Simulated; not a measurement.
# WCl6, r2SCAN with spin-orbit coupling: a self-consistent calculation at fixed positions

Program: an electronic-structure code (development build), plane waves with its own PAW datasets. The cell is strained, with displaced atoms. It was generated, and needn't be a real material.

## Input

Lengths are in Å, energies in eV and positions fractional. Keys for the starting density, mixing and convergence are left out.

```yaml
crystal:
  lattice:
    - [3.06446, 5.316617, -0.011022]
    - [-3.045452, 5.305642, 0.003209]
    - [-3.064785, 1.760766, 5.566249]
  atoms:
    - { symbol: W, position: [0.994455, 0.010709, 0.025049] }
    - { symbol: Cl, position: [0.372414, 0.815674, 0.256065] }
    - { symbol: Cl, position: [0.774672, 0.096997, 0.240038] }
    - { symbol: Cl, position: [0.087437, 0.567751, 0.221102] }
    - { symbol: Cl, position: [0.645536, 0.140287, 0.763281] }
    - { symbol: Cl, position: [0.21222, 0.859365, 0.744305] }
    - { symbol: Cl, position: [0.878047, 0.497623, 0.723998] }
kpoints:
  mp_grid: { grid: [4, 4, 3], shift: [0.5, 0.5, 0.5] }
magnetization:
  noncollinear: true
  spin_orbit: true
scf:
  occupations: { method: fermi_dirac, width: 0.02 }
hamiltonian:
  pseudopotentials: { kind: paw_fr }
  xc: r2scan
basis:
  ecutwfc: 500
```

## Result

- Free energy: -16877.6064 eV per cell, -2411.0866 eV per atom (its zero depends on the PAW datasets)
- Energy extrapolated to zero smearing: -16877.6064 eV per cell
- Valence electrons: 56
- k-points at the start of the run: 24
- Spin: spinor wavefunctions, with every site's spin moment under 0.01 μB

Electrons near each atom are the smooth valence density's integral over a sphere (radii in Å: W 1.40, Cl 1.28). The spheres may overlap, only waves up to 11 Å⁻¹ are summed, and the values aren't ionic charges.

| Atom | Electrons |
|---|---|
| W 1 | 13.03 |
| Cl 2 | 6.34 |
| Cl 3 | 6.48 |
| Cl 4 | 6.40 |
| Cl 5 | 6.29 |
| Cl 6 | 6.21 |
| Cl 7 | 6.20 |

Long-wave Fourier components of the smooth valence density, as its integral over the cell times exp(-iG·r), in electrons:

| h k l | d, Å | Re | Im |
|---|---|---|---|
| 0 0 1 | 5.560 | 11.5 | -1.33 |
| 1 1 0 | 5.063 | 15.7 | 2.13 |
| 1 0 0 | 5.048 | 14.2 | 1.65 |
| 0 1 1 | 5.046 | 14.8 | -2.90 |
| 1 0 -1 | 4.486 | 13.6 | 1.69 |
| 1 1 1 | 4.477 | 13.8 | 0.04 |
| 0 1 0 | 4.459 | 12.8 | 3.23 |
| 1 1 -1 | 3.282 | 4.82 | 3.17 |
| 0 1 2 | 3.280 | 5.30 | -3.49 |
| 1 0 1 | 3.271 | 4.75 | -0.92 |
| 2 1 0 | 3.068 | -2.34 | -0.78 |
| 1 2 1 | 3.059 | -1.41 | -1.38 |
| 1 -1 -1 | 3.055 | -3.26 | 2.64 |
| 1 0 -2 | 2.830 | 4.29 | 4.01 |

This state isn't known to be the ground state.
